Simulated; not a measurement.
# Th2Sb2, PBEsol: a self-consistent calculation at fixed positions

Program: an electronic-structure code (development build), plane waves with its own PAW datasets. The cell is strained, with displaced atoms. It was generated, and needn't be a real material.

## Input

Lengths are in Å, energies in eV and positions fractional. Keys for the starting density, mixing and convergence are left out.

```yaml
crystal:
  lattice:
    - [-3.261469, 6.237718, 3.088195]
    - [3.185832, -0.070474, 3.153508]
    - [3.150486, 3.080932, -0.035128]
  atoms:
    - { symbol: Th, position: [0.001793, 0.039083, 0.971462] }
    - { symbol: Th, position: [0.487506, 0.487635, 0.012126] }
    - { symbol: Sb, position: [0.25065, 0.748494, 0.50136] }
    - { symbol: Sb, position: [0.756623, 0.24031, 0.479725] }
kpoints:
  mp_grid: { grid: [3, 5, 5], shift: [0.0, 0.0, 0.5] }
magnetization:
  spin_polarized: false
scf:
  occupations: { method: cold, width: 0.0252 }
  lower_state_search: "off"
hamiltonian:
  pseudopotentials: { kind: paw }
  xc: pbesol
basis:
  ecutwfc: 420
```

## Result

- Free energy: -38931.7912 eV per cell, -9732.9478 eV per atom (its zero depends on the PAW datasets)
- Energy extrapolated to zero smearing: -38931.7914 eV per cell
- Valence electrons: 54
- k-points at the start of the run: 38
- Spin: not polarised

Electrons near each atom are the smooth valence density's integral over a sphere (radii in Å: Th 1.40, Sb 1.40). The spheres may overlap, only waves up to 11 Å⁻¹ are summed, and the values aren't ionic charges.

| Atom | Electrons |
|---|---|
| Th 1 | 8.54 |
| Th 2 | 8.52 |
| Sb 3 | 13.42 |
| Sb 4 | 13.36 |

Long-wave Fourier components of the smooth valence density, as its integral over the cell times exp(-iG·r), in electrons:

| h k l | d, Å | Re | Im |
|---|---|---|---|
| 1 0 0 | 7.285 | 0.54 | -0.89 |
| 0 1 0 | 3.833 | 0.40 | -1.87 |
| 0 1 1 | 3.798 | -1.99 | -0.58 |
| 1 0 1 | 3.769 | 0.97 | 0.96 |
| 1 -1 0 | 3.694 | -10.1 | 2.49 |
| 2 0 0 | 3.643 | -10.1 | 1.67 |
| 0 0 1 | 3.639 | -10.1 | -0.69 |
| 1 1 1 | 3.585 | -10.0 | -1.46 |
| 1 -1 -1 | 3.186 | 26.9 | -1.61 |
| 1 1 0 | 3.154 | 26.6 | -0.18 |
| 2 0 1 | 3.116 | 26.3 | 1.21 |
| 2 -1 0 | 2.934 | -1.17 | 0.62 |
| 1 0 -1 | 2.907 | -1.53 | -1.12 |
| 2 1 1 | 2.840 | 0.99 | -0.79 |

This state isn't known to be the ground state.
